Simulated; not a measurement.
# PrB2Rb, a composed functional: a self-consistent calculation at fixed positions

Program: an electronic-structure code (development build), plane waves with its own PAW datasets. The cell is a known structure type with other elements put in, at an estimated volume. It was generated, and needn't be a real material.

## Input

Lengths are in Å, energies in eV and positions fractional. Keys for the starting density, mixing and convergence are left out.

```yaml
crystal:
  lattice:
    - [3.881507, 0.0, 0.0]
    - [-1.940754, 3.36149, 0.0]
    - [-1.940754, 1.120497, 7.018466]
  atoms:
    - { symbol: Pr, position: [0.5, 0.5, 0.5] }
    - { symbol: B, position: [0.2329, 0.7671, 0.6987] }
    - { symbol: B, position: [0.7671, 0.2329, 0.3013] }
    - { symbol: Rb, position: [0.0, 0.0, 0.0] }
kpoints:
  mp_grid: { grid: [5, 5, 3], shift: [0.5, 0.5, 0.5] }
magnetization:
  spin_polarized: false
scf:
  occupations: { method: fermi_dirac }
  lower_state_search: "off"
hamiltonian:
  pseudopotentials: { kind: paw }
  xc: { exchange: { pbe: 0.42, rpw86: 0.58 }, correlation: vwn5 }
basis:
  ecutwfc: 420
```

## Result

- Free energy: -10686.0396 eV per cell, -2671.5099 eV per atom (its zero depends on the PAW datasets)
- Energy extrapolated to zero smearing: -10685.8267 eV per cell
- Valence electrons: 28
- k-points at the start of the run: 24
- Spin: not polarised

Electrons near each atom are the smooth valence density's integral over a sphere (radii in Å: Pr 1.40, B 1.15, Rb 1.40). The spheres may overlap, only waves up to 11 Å⁻¹ are summed, and the values aren't ionic charges.

| Atom | Electrons |
|---|---|
| Pr 1 | 10.55 |
| B 2 | 2.47 |
| B 3 | 2.47 |
| Rb 4 | 7.54 |

Long-wave Fourier components of the smooth valence density, as its integral over the cell times exp(-iG·r), in electrons:

| h k l | d, Å | Re | Im |
|---|---|---|---|
| 0 0 1 | 7.019 | -5.07 | 0.00 |
| 0 0 2 | 3.509 | 8.97 | 0.00 |
| 1 -1 -1 | 3.319 | -1.24 | 0.00 |
| 0 1 0 | 3.319 | -1.23 | 0.00 |
| 1 0 0 | 3.319 | -1.23 | 0.00 |
| 0 1 1 | 3.202 | 7.58 | 0.00 |
| 1 0 -1 | 3.202 | 7.58 | 0.00 |
| 1 -1 0 | 3.202 | 7.58 | 0.00 |
| 0 1 -1 | 2.833 | 11.4 | 0.00 |
| 1 0 1 | 2.833 | 11.4 | 0.00 |
| 1 -1 -2 | 2.833 | 11.4 | 0.00 |
| 0 1 2 | 2.627 | 0.02 | 0.00 |
| 1 0 -2 | 2.627 | 0.02 | 0.00 |
| 1 -1 1 | 2.627 | 0.03 | 0.00 |

This state isn't known to be the ground state.
